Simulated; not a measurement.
# Fe2O2P2, B3LYP: a self-consistent calculation at fixed positions

Program: an electronic-structure code (development build), plane waves with its own PAW datasets. The cell is a known structure type with other elements put in, at an estimated volume. It was generated, and needn't be a real material.

## Input

Lengths are in Å, energies in eV and positions fractional. Keys for the starting density, mixing and convergence are left out.

```yaml
crystal:
  lattice:
    - [3.48782, 0.0, 0.0]
    - [0.0, 7.394178, 0.0]
    - [0.0, 0.0, 3.069282]
  atoms:
    - { symbol: Fe, position: [0.0, 0.097, 0.5], spin: 4.0 }
    - { symbol: Fe, position: [0.5, 0.903, 0.0], spin: -4.0 }
    - { symbol: O, position: [0.0, 0.917, 0.0] }
    - { symbol: O, position: [0.5, 0.083, 0.5] }
    - { symbol: P, position: [0.0, 0.305, 0.0] }
    - { symbol: P, position: [0.5, 0.695, 0.5] }
kpoints:
  mp_grid: { grid: [5, 3, 6], shift: [0, 0, 0] }
magnetization:
  spin_polarized: true
scf:
  occupations: { method: fermi_dirac, width: 0.0407 }
hamiltonian:
  pseudopotentials: { kind: paw }
  xc: b3lyp
basis:
  ecutwfc: 420
```

## Result

- Free energy: -11625.8080 eV per cell, -1937.6347 eV per atom (its zero depends on the PAW datasets)
- Energy extrapolated to zero smearing: -11625.8080 eV per cell
- Valence electrons: 54
- k-points at the start of the run: 24
- Spin: collinear
- Total spin moment of the cell: about 0.0 μB

Electrons near each atom are the smooth valence density's integral over a sphere (radii in Å: Fe 1.40, O 0.95, P 1.39). The spheres may overlap, only waves up to 11 Å⁻¹ are summed, and the values aren't ionic charges. The spin moments are the program's own, from other spheres that don't overlap.

| Atom | Electrons | Spin moment, μB |
|---|---|---|
| Fe 1 | 17.51 | 1.80 |
| Fe 2 | 17.51 | -1.80 |
| O 3 | 5.95 | -0.04 |
| O 4 | 5.95 | 0.04 |
| P 5 | 4.48 | -0.43 |
| P 6 | 4.48 | 0.43 |

Long-wave Fourier components of the smooth valence density, as its integral over the cell times exp(-iG·r), in electrons:

| h k l | d, Å | Re | Im |
|---|---|---|---|
| 0 1 0 | 7.394 | 31.5 | 0.00 |
| 0 2 0 | 3.697 | 9.64 | 0.00 |
| 1 1 0 | 3.155 | -0.01 | -12.7 |
| 1 -1 0 | 3.155 | 0.01 | 12.7 |
| 0 1 1 | 2.835 | 0.00 | 14.1 |
| 0 1 -1 | 2.835 | 0.00 | 14.1 |
| 1 2 0 | 2.537 | -0.01 | -11.2 |
| 1 -2 0 | 2.537 | 0.01 | 11.2 |
| 0 3 0 | 2.465 | -3.83 | 0.00 |
| 0 2 1 | 2.361 | 0.00 | 25.6 |
| 0 2 -1 | 2.361 | 0.00 | 25.6 |
| 1 0 1 | 2.304 | -10.2 | -0.01 |
| 1 0 -1 | 2.304 | -10.2 | -0.01 |
| 1 1 1 | 2.200 | -9.48 | -0.01 |

This state isn't known to be the ground state. A hybrid can settle in a wrong state on a partly filled d or f shell, so these values are doubtful.
